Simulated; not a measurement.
# GeZrLi, B3LYP: a self-consistent calculation at fixed positions

Program: an electronic-structure code (development build), plane waves with its own PAW datasets. The system is an isolated atom, molecule or cluster in a periodic box.

## Input

Lengths are in Å, energies in eV and positions fractional. Keys for the starting density, mixing and convergence are left out.

```yaml
crystal:
  lattice:
    - [10.033794, 0.0, 0.0]
    - [0.0, 9.174014, 0.0]
    - [0.0, 0.0, 10.318642]
  atoms:
    - { symbol: Ge, position: [0.615437121, 0.415238564, 0.577740846], spin: 0.3333 }
    - { symbol: Zr, position: [0.384562879, 0.476207609, 0.62273905], spin: 0.3333 }
    - { symbol: Li, position: [0.451374687, 0.584761436, 0.37726095], spin: 0.3333 }
kpoints:
  mp_grid: { grid: [1, 1, 1], shift: [0, 0, 0] }
magnetization:
  spin_polarized: true
scf:
  occupations: { method: fermi_dirac, width: 0.0175 }
hamiltonian:
  pseudopotentials: { kind: paw }
  xc: b3lyp
basis:
  ecutwfc: 420
```

## Result

- Free energy: -8699.0845 eV per cell, -2899.6948 eV per atom (its zero depends on the PAW datasets)
- Valence electrons: 29
- k-points at the start of the run: 1
- Spin: collinear
- Total spin moment of the cell: about 1.0 μB

Electrons near each atom are the smooth valence density's integral over a sphere (radii in Å: Ge 1.40, Zr 1.40, Li 1.40). The spheres may overlap, only waves up to 11 Å⁻¹ are summed, and the values aren't ionic charges. The spin moments are the program's own, from other spheres that don't overlap.

| Atom | Electrons | Spin moment, μB |
|---|---|---|
| Ge 1 | 12.74 | 0.15 |
| Zr 2 | 9.95 | 0.36 |
| Li 3 | 2.37 | 0.04 |

Long-wave Fourier components of the smooth valence density, as its integral over the cell times exp(-iG·r), in electrons:

| h k l | d, Å | Re | Im |
|---|---|---|---|
| 0 0 1 | 10.319 | -22.1 | 12.3 |
| 1 0 0 | 10.034 | -21.0 | 1.09 |
| 0 1 0 | 9.174 | -24.6 | -7.23 |
| 1 0 1 | 7.194 | 16.1 | -10.7 |
| 1 0 -1 | 7.194 | 16.0 | 6.20 |
| 0 1 1 | 6.856 | 23.6 | -4.79 |
| 0 1 -1 | 6.856 | 13.9 | 16.7 |
| 1 1 0 | 6.771 | 21.6 | 4.78 |
| 1 -1 0 | 6.771 | 14.1 | -5.28 |
| 1 1 1 | 5.661 | -21.1 | 5.69 |
| 1 1 -1 | 5.661 | -12.9 | -11.2 |
| 1 -1 1 | 5.661 | -7.10 | 11.8 |
| 1 -1 -1 | 5.661 | -13.5 | -0.70 |
| 0 0 2 | 5.159 | 7.56 | -16.7 |

This state isn't known to be the ground state.
